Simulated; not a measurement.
# H2Sc2C, PBE: a self-consistent calculation at fixed positions

Program: an electronic-structure code (development build), plane waves with its own PAW datasets. The cell is a known structure type with other elements put in, then strained and with its atoms displaced. It was generated, and needn't be a real material.

## Input

Lengths are in Å, energies in eV and positions fractional. Keys for the starting density, mixing and convergence are left out.

```yaml
crystal:
  lattice:
    - [1.732328, 2.999983, 0.016927]
    - [-1.673902, 2.966251, -0.034698]
    - [0.084695, -0.016832, 5.653305]
  atoms:
    - { symbol: H, position: [0.341484, 0.390248, 0.625184] }
    - { symbol: H, position: [0.677601, 0.683463, 0.413422] }
    - { symbol: Sc, position: [0.375078, 0.295785, 0.245247] }
    - { symbol: Sc, position: [0.640837, 0.679725, 0.787929] }
    - { symbol: C, position: [0.972744, 0.094002, 0.022297] }
kpoints:
  mp_grid: { grid: [6, 6, 3], shift: [0.0, 0.0, 0.5] }
magnetization:
  spin_polarized: false
scf:
  occupations: { method: gaussian, width: 0.0387 }
  lower_state_search: "off"
hamiltonian:
  pseudopotentials: { kind: paw }
  xc: pbe
basis:
  ecutwfc: 420
```

## Result

- Free energy: -4557.0049 eV per cell, -911.4010 eV per atom (its zero depends on the PAW datasets)
- Energy extrapolated to zero smearing: -4557.0046 eV per cell
- Valence electrons: 28
- k-points at the start of the run: 56
- Spin: not polarised

Electrons near each atom are the smooth valence density's integral over a sphere (radii in Å: H 0.66, Sc 1.40, C 1.06). The spheres may overlap, only waves up to 11 Å⁻¹ are summed, and the values aren't ionic charges.

| Atom | Electrons |
|---|---|
| H 1 | 0.69 |
| H 2 | 0.68 |
| Sc 3 | 9.71 |
| Sc 4 | 9.66 |
| C 5 | 3.72 |

Long-wave Fourier components of the smooth valence density, as its integral over the cell times exp(-iG·r), in electrons:

| h k l | d, Å | Re | Im |
|---|---|---|---|
| 0 0 1 | 5.651 | 4.60 | -0.59 |
| 1 1 0 | 2.983 | -4.03 | -1.00 |
| 1 0 0 | 2.982 | -6.79 | 0.90 |
| 0 1 0 | 2.932 | -3.30 | -1.53 |
| 0 0 2 | 2.826 | -8.79 | 1.68 |
| 1 0 1 | 2.663 | -5.87 | 1.28 |
| 1 1 -1 | 2.645 | -7.35 | -2.20 |
| 0 1 -1 | 2.634 | 11.6 | 0.79 |
| 1 1 1 | 2.631 | 10.7 | -1.73 |
| 1 0 -1 | 2.613 | 8.94 | 1.04 |
| 0 1 1 | 2.572 | -7.99 | -1.54 |
| 1 0 2 | 2.075 | 4.06 | -0.81 |
| 0 1 -2 | 2.065 | 6.63 | 1.00 |
| 1 1 -2 | 2.058 | 1.87 | 0.29 |

This state isn't known to be the ground state.
